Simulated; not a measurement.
# Ba3Cd2Sb4Cl, PBE: a self-consistent calculation at fixed positions

Program: an electronic-structure code (development build), plane waves with its own PAW datasets. The cell is a crystal's, with a point defect. It was generated, and needn't be a real material.

## Input

Lengths are in Å, energies in eV and positions fractional. Keys for the starting density, mixing and convergence are left out.

```yaml
crystal:
  lattice:
    - [-0.074129, 5.142995, 0.09912]
    - [9.014596, -2.707306, 0.025479]
    - [2.864632, -0.189096, -6.929905]
  atoms:
    - { symbol: Ba, position: [0.111438, 0.259889, 0.417661] }
    - { symbol: Ba, position: [0.849348, 0.69981, 0.617783] }
    - { symbol: Ba, position: [0.024309, 0.009459, 0.97105] }
    - { symbol: Cd, position: [0.374804, 0.682707, 0.962802] }
    - { symbol: Cd, position: [0.64647, 0.352479, 0.06198] }
    - { symbol: Sb, position: [0.114696, 0.395938, 0.84941] }
    - { symbol: Sb, position: [0.858198, 0.603757, 0.187071] }
    - { symbol: Sb, position: [0.504352, 0.960652, 0.697454] }
    - { symbol: Sb, position: [0.421757, 0.032204, 0.287555] }
    - { symbol: Cl, position: [0.324394, 0.672532, 0.343127] }
kpoints:
  mp_grid: { grid: [4, 2, 3], shift: [0.5, 0.0, 0.5] }
magnetization:
  spin_polarized: false
scf:
  occupations: { method: fermi_dirac }
  lower_state_search: "off"
hamiltonian:
  pseudopotentials: { kind: paw }
  xc: pbe
total_charge: 1
basis:
  ecutwfc: 420
```

## Result

- Free energy: -61390.1739 eV per cell, -6139.0174 eV per atom (its zero depends on the PAW datasets)
- Energy extrapolated to zero smearing: -61390.0732 eV per cell
- Valence electrons: 136
- k-points at the start of the run: 12
- Spin: not polarised

Electrons near each atom are the smooth valence density's integral over a sphere (radii in Å: Ba 1.40, Cd 1.40, Sb 1.40, Cl 1.28). The spheres may overlap, only waves up to 11 Å⁻¹ are summed, and the values aren't ionic charges.

| Atom | Electrons |
|---|---|
| Ba 1 | 7.32 |
| Ba 2 | 7.33 |
| Ba 3 | 7.40 |
| Cd 4 | 18.81 |
| Cd 5 | 18.80 |
| Sb 6 | 13.09 |
| Sb 7 | 13.10 |
| Sb 8 | 13.20 |
| Sb 9 | 13.12 |
| Cl 10 | 6.20 |

Long-wave Fourier components of the smooth valence density, as its integral over the cell times exp(-iG·r), in electrons:

| h k l | d, Å | Re | Im |
|---|---|---|---|
| 0 1 0 | 8.325 | -11.7 | 7.45 |
| 0 0 1 | 6.949 | 32.1 | -6.83 |
| 0 1 1 | 6.709 | -28.8 | 3.94 |
| 1 -1 0 | 4.926 | -23.5 | -1.32 |
| 1 0 0 | 4.893 | -15.9 | -7.14 |
| 0 1 -1 | 4.562 | -18.1 | -6.17 |
| 0 2 1 | 4.361 | -22.7 | 8.96 |
| 1 -1 -1 | 4.336 | 26.5 | -1.14 |
| 0 2 0 | 4.162 | 3.68 | -2.90 |
| 1 0 1 | 4.142 | 2.04 | 5.61 |
| 1 0 -1 | 3.873 | -13.6 | -0.88 |
| 1 -2 -1 | 3.819 | 29.1 | 6.83 |
| 1 -2 0 | 3.793 | 3.87 | 2.20 |
| 1 -1 1 | 3.763 | -32.2 | 0.56 |

This state isn't known to be the ground state.
